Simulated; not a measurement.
# K2OsCl6Fe, LDA: a self-consistent calculation at fixed positions

Program: an electronic-structure code (development build), plane waves with its own PAW datasets. The cell is a crystal's, with a point defect. It was generated, and needn't be a real material.

## Input

Lengths are in Å, energies in eV and positions fractional. Keys for the starting density, mixing and convergence are left out.

```yaml
crystal:
  lattice:
    - [0.065076, 4.882466, 4.778196]
    - [4.89231, 0.053245, 4.790027]
    - [4.924626, 4.926613, 0.020929]
  atoms:
    - { symbol: K, position: [0.225516, 0.251227, 0.242098] }
    - { symbol: K, position: [0.728439, 0.720221, 0.809638] }
    - { symbol: Os, position: [0.995894, 0.997338, 0.015341] }
    - { symbol: Cl, position: [0.783894, 0.254504, 0.256438] }
    - { symbol: Cl, position: [0.181805, 0.762052, 0.282159] }
    - { symbol: Cl, position: [0.281307, 0.745883, 0.73897] }
    - { symbol: Cl, position: [0.776901, 0.217927, 0.777233] }
    - { symbol: Cl, position: [0.23509, 0.250149, 0.753843] }
    - { symbol: Cl, position: [0.73475, 0.746439, 0.275109] }
    - { symbol: Fe, position: [0.425843, 0.502066, 0.558115] }
kpoints:
  mp_grid: { grid: [3, 3, 3], shift: [0.5, 0.5, 0.5] }
magnetization:
  spin_polarized: false
scf:
  occupations: { method: fermi_dirac }
  lower_state_search: "off"
hamiltonian:
  pseudopotentials: { kind: paw }
  xc: lda
total_charge: 1
basis:
  ecutwfc: 420
```

## Result

- Free energy: -24808.3148 eV per cell, -2480.8315 eV per atom (its zero depends on the PAW datasets)
- Energy extrapolated to zero smearing: -24808.0606 eV per cell
- Valence electrons: 91
- k-points at the start of the run: 14
- Spin: not polarised

Electrons near each atom are the smooth valence density's integral over a sphere (radii in Å: K 1.40, Os 1.40, Cl 1.28, Fe 1.40). The spheres may overlap, only waves up to 11 Å⁻¹ are summed, and the values aren't ionic charges.

| Atom | Electrons |
|---|---|
| K 1 | 7.80 |
| K 2 | 7.79 |
| Os 3 | 14.86 |
| Cl 4 | 6.16 |
| Cl 5 | 6.30 |
| Cl 6 | 6.25 |
| Cl 7 | 6.27 |
| Cl 8 | 6.32 |
| Cl 9 | 6.16 |
| Fe 10 | 15.55 |

Long-wave Fourier components of the smooth valence density, as its integral over the cell times exp(-iG·r), in electrons:

| h k l | d, Å | Re | Im |
|---|---|---|---|
| 1 1 1 | 5.644 | -1.45 | -1.83 |
| 0 0 1 | 5.611 | 1.38 | 3.32 |
| 0 1 0 | 5.563 | -1.24 | 0.39 |
| 1 0 0 | 5.545 | 4.10 | -5.49 |
| 1 0 1 | 4.877 | 23.7 | -0.66 |
| 0 1 1 | 4.875 | 22.1 | -7.41 |
| 1 1 0 | 4.774 | 21.6 | 2.06 |
| 1 1 2 | 3.483 | 24.4 | -3.56 |
| 1 2 1 | 3.422 | 25.2 | 4.25 |
| 2 1 1 | 3.414 | 23.2 | 3.52 |
| 1 -1 0 | 3.414 | 24.6 | 8.20 |
| 0 1 -1 | 3.408 | 23.8 | 5.03 |
| 1 0 -1 | 3.399 | 19.9 | 16.2 |
| 1 2 2 | 2.956 | 2.22 | 1.83 |

This state isn't known to be the ground state.
